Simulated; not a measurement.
# Au6As2Sr2, r2SCAN: a self-consistent calculation at fixed positions

Program: an electronic-structure code (development build), plane waves with its own PAW datasets. The cell is a known structure type with other elements put in, at an estimated volume. It was generated, and needn't be a real material.

## Input

Lengths are in Å, energies in eV and positions fractional. Keys for the starting density, mixing and convergence are left out.

```yaml
crystal:
  lattice:
    - [6.312631, 0.0, 0.0]
    - [0.0, 6.312631, 0.0]
    - [0.0, 0.0, 5.56651]
  atoms:
    - { symbol: Au, position: [0.0, 0.5, 0.5] }
    - { symbol: Au, position: [0.0, 0.0, 0.5] }
    - { symbol: Au, position: [0.5, 0.0, 0.5] }
    - { symbol: Au, position: [0.5, 0.5, 0.5] }
    - { symbol: Au, position: [0.25, 0.25, 0.81975] }
    - { symbol: Au, position: [0.75, 0.75, 0.18025] }
    - { symbol: As, position: [0.25, 0.25, 0.2656] }
    - { symbol: As, position: [0.75, 0.75, 0.7344] }
    - { symbol: Sr, position: [0.25, 0.75, 0.0] }
    - { symbol: Sr, position: [0.75, 0.25, 0.0] }
kpoints:
  mp_grid: { grid: [3, 3, 3], shift: [0.5, 0.5, 0.0] }
magnetization:
  spin_polarized: false
scf:
  occupations: { method: fermi_dirac }
  lower_state_search: "off"
hamiltonian:
  pseudopotentials: { kind: paw }
  xc: r2scan
basis:
  ecutwfc: 500
```

## Result

- Free energy: -95825.7255 eV per cell, -9582.5725 eV per atom (its zero depends on the PAW datasets)
- Energy extrapolated to zero smearing: -95825.6548 eV per cell
- Valence electrons: 164
- k-points at the start of the run: 6
- Spin: not polarised

Electrons near each atom are the smooth valence density's integral over a sphere (radii in Å: Au 1.40, As 1.40, Sr 1.40). The spheres may overlap, only waves up to 11 Å⁻¹ are summed, and the values aren't ionic charges.

| Atom | Electrons |
|---|---|
| Au 1 | 17.91 |
| Au 2 | 17.91 |
| Au 3 | 17.91 |
| Au 4 | 17.91 |
| Au 5 | 17.98 |
| Au 6 | 17.98 |
| As 7 | 14.27 |
| As 8 | 14.27 |
| Sr 9 | 7.98 |
| Sr 10 | 7.98 |

Long-wave Fourier components of the smooth valence density, as its integral over the cell times exp(-iG·r), in electrons:

| h k l | d, Å | Re | Im |
|---|---|---|---|
| 0 0 1 | 5.566 | -39.0 | 0.00 |
| 1 1 0 | 4.464 | -41.5 | 0.00 |
| 1 -1 0 | 4.464 | 41.5 | 0.00 |
| 0 1 1 | 4.175 | 2.85 | 0.00 |
| 0 1 -1 | 4.175 | -2.85 | 0.00 |
| 1 0 1 | 4.175 | 2.85 | 0.00 |
| 1 0 -1 | 4.175 | -2.85 | 0.00 |
| 1 1 1 | 3.482 | 1.53 | 0.00 |
| 1 1 -1 | 3.482 | 1.53 | 0.00 |
| 1 -1 1 | 3.482 | -1.53 | 0.00 |
| 1 -1 -1 | 3.482 | -1.53 | 0.00 |
| 0 2 0 | 3.156 | -5.75 | 0.00 |
| 2 0 0 | 3.156 | -5.75 | 0.00 |
| 0 0 2 | 2.783 | 19.4 | 0.00 |

This state isn't known to be the ground state.
